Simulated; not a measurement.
# Pd2I6Re2, r2SCAN: a self-consistent calculation at fixed positions

Program: an electronic-structure code (development build), plane waves with its own PAW datasets. The cell is a known structure type with other elements put in, then strained and with its atoms displaced. It was generated, and needn't be a real material.

## Input

Lengths are in Å, energies in eV and positions fractional. Keys for the starting density, mixing and convergence are left out.

```yaml
crystal:
  lattice:
    - [0.050344, 7.702267, -0.036547]
    - [7.747491, 0.050344, 0.031416]
    - [3.875989, 3.902979, -5.724321]
  atoms:
    - { symbol: Pd, position: [0.989004, 0.042544, 0.981426] }
    - { symbol: Pd, position: [0.528658, 0.521196, 0.981557] }
    - { symbol: I, position: [0.247955, 0.224819, 0.980125] }
    - { symbol: I, position: [0.251259, 0.793866, 0.949906] }
    - { symbol: I, position: [0.7769, 0.767894, 0.041786] }
    - { symbol: I, position: [0.759452, 0.216022, 0.990854] }
    - { symbol: I, position: [0.733808, 0.710228, 0.570974] }
    - { symbol: I, position: [0.307769, 0.302901, 0.423648] }
    - { symbol: Re, position: [0.732818, 0.195164, 0.559511] }
    - { symbol: Re, position: [0.226978, 0.728519, 0.509841] }
kpoints:
  mp_grid: { grid: [3, 3, 3], shift: [0.5, 0.0, 0.5] }
magnetization:
  spin_polarized: false
scf:
  occupations: { method: cold, width: 0.0103 }
  lower_state_search: "off"
hamiltonian:
  pseudopotentials: { kind: paw }
  xc: r2scan
basis:
  ecutwfc: 500
```

## Result

- Free energy: -80881.0240 eV per cell, -8088.1024 eV per atom (its zero depends on the PAW datasets)
- Energy extrapolated to zero smearing: -80881.0238 eV per cell
- Valence electrons: 168
- k-points at the start of the run: 14
- Spin: not polarised

Electrons near each atom are the smooth valence density's integral over a sphere (radii in Å: Pd 1.40, I 1.40, Re 1.40). The spheres may overlap, only waves up to 11 Å⁻¹ are summed, and the values aren't ionic charges.

| Atom | Electrons |
|---|---|
| Pd 1 | 17.93 |
| Pd 2 | 17.44 |
| I 3 | 15.12 |
| I 4 | 15.02 |
| I 5 | 15.16 |
| I 6 | 15.33 |
| I 7 | 15.15 |
| I 8 | 15.08 |
| Re 9 | 12.88 |
| Re 10 | 12.87 |

Long-wave Fourier components of the smooth valence density, as its integral over the cell times exp(-iG·r), in electrons:

| h k l | d, Å | Re | Im |
|---|---|---|---|
| 0 1 0 | 6.439 | 4.84 | -1.28 |
| 1 0 1 | 6.417 | 1.30 | 4.67 |
| 0 1 1 | 6.391 | 9.04 | -1.88 |
| 1 0 0 | 6.361 | -2.68 | 4.67 |
| 0 0 1 | 5.721 | 38.0 | 11.9 |
| 1 1 1 | 5.498 | 37.2 | -5.71 |
| 1 -1 0 | 5.426 | 35.4 | 1.83 |
| 1 1 2 | 3.966 | 28.7 | 12.4 |
| 1 1 0 | 3.962 | 24.7 | 3.83 |
| 1 -1 1 | 3.962 | 25.2 | -6.08 |
| 1 -1 -1 | 3.913 | 24.8 | 9.16 |
| 0 2 1 | 3.873 | 25.2 | -6.28 |
| 2 0 1 | 3.851 | 24.0 | -2.76 |
| 0 1 -1 | 3.433 | 17.1 | -6.42 |

This state isn't known to be the ground state.
